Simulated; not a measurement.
# Se4Yb2, PBEsol +U with spin-orbit coupling: a self-consistent calculation at fixed positions

Program: an electronic-structure code (development build), plane waves with its own PAW datasets. The cell is a known structure type with other elements put in, then strained and with its atoms displaced. It was generated, and needn't be a real material.

## Input

Lengths are in Å, energies in eV and positions fractional. Keys for the starting density, mixing and convergence are left out.

```yaml
crystal:
  lattice:
    - [4.115331, 0.108681, 0.007752]
    - [0.108681, 4.009349, -0.094796]
    - [0.015839, -0.193688, 8.360507]
  atoms:
    - { symbol: Se, position: [0.000214, 0.936562, 0.995526] }
    - { symbol: Se, position: [0.51369, 0.505092, 0.978182] }
    - { symbol: Se, position: [0.474584, 0.019519, 0.654963] }
    - { symbol: Se, position: [0.041464, 0.49169, 0.382475] }
    - { symbol: Yb, position: [0.451386, 0.007097, 0.260743], spin: 1, spin_axis: [0.00189, -0.02316, 0.99973] }
    - { symbol: Yb, position: [0.000806, 0.510876, 0.754618], spin: 1, spin_axis: [0.00189, -0.02316, 0.99973] }
kpoints:
  mp_grid: { grid: [5, 5, 2], shift: [0.5, 0.0, 0.0] }
magnetization:
  noncollinear: true
  spin_orbit: true
scf:
  occupations: { method: fermi_dirac }
hamiltonian:
  pseudopotentials: { kind: paw_fr }
  xc: pbesol
  hubbard:
    projectors: all-electron-ortho-atomic
    sites: [{ species: Yb, l: f, u_eff: 7.15 }]
basis:
  ecutwfc: 420
```

## Result

- Free energy: -49086.8189 eV per cell, -8181.1365 eV per atom (its zero depends on the PAW datasets)
- Energy extrapolated to zero smearing: -49086.7459 eV per cell
- Valence electrons: 112
- k-points at the start of the run: 50
- Spin: spinor wavefunctions, with every site's spin moment under 0.01 μB

Electrons near each atom are the smooth valence density's integral over a sphere (radii in Å: Se 1.40, Yb 1.40). The spheres may overlap, only waves up to 11 Å⁻¹ are summed, and the values aren't ionic charges.

| Atom | Electrons |
|---|---|
| Se 1 | 15.03 |
| Se 2 | 15.00 |
| Se 3 | 14.92 |
| Se 4 | 14.97 |
| Yb 5 | 22.12 |
| Yb 6 | 22.29 |

Eigenvalues of the Hubbard occupation matrices (spin and orbital together):

- Yb 5 4f: 0.98 0.98 0.98 0.98 0.99 0.99 0.99 0.99 1.00 1.00 1.00 1.00 1.00 1.00
- Yb 6 4f: 0.97 0.97 0.98 0.98 0.99 0.99 0.99 0.99 1.00 1.00 1.00 1.00 1.00 1.00

Long-wave Fourier components of the smooth valence density, as its integral over the cell times exp(-iG·r), in electrons:

| h k l | d, Å | Re | Im |
|---|---|---|---|
| 0 0 1 | 8.354 | 9.38 | 4.87 |
| 0 0 2 | 4.177 | -16.8 | 8.79 |
| 1 0 0 | 4.111 | 0.75 | -10.2 |
| 0 1 0 | 4.002 | -1.11 | 3.53 |
| 1 0 1 | 3.697 | -6.19 | 21.3 |
| 1 0 -1 | 3.680 | 6.01 | -11.7 |
| 0 1 -1 | 3.677 | 1.08 | 26.1 |
| 0 1 1 | 3.545 | -1.83 | -12.9 |
| 0 1 -2 | 2.960 | -4.31 | 26.4 |
| 1 1 0 | 2.948 | -32.7 | 1.70 |
| 1 0 2 | 2.938 | 6.03 | 23.1 |
| 1 0 -2 | 2.921 | 2.83 | -10.5 |
| 0 1 2 | 2.824 | -6.11 | -16.8 |
| 1 1 -1 | 2.807 | 37.1 | 2.32 |

This state isn't known to be the ground state.
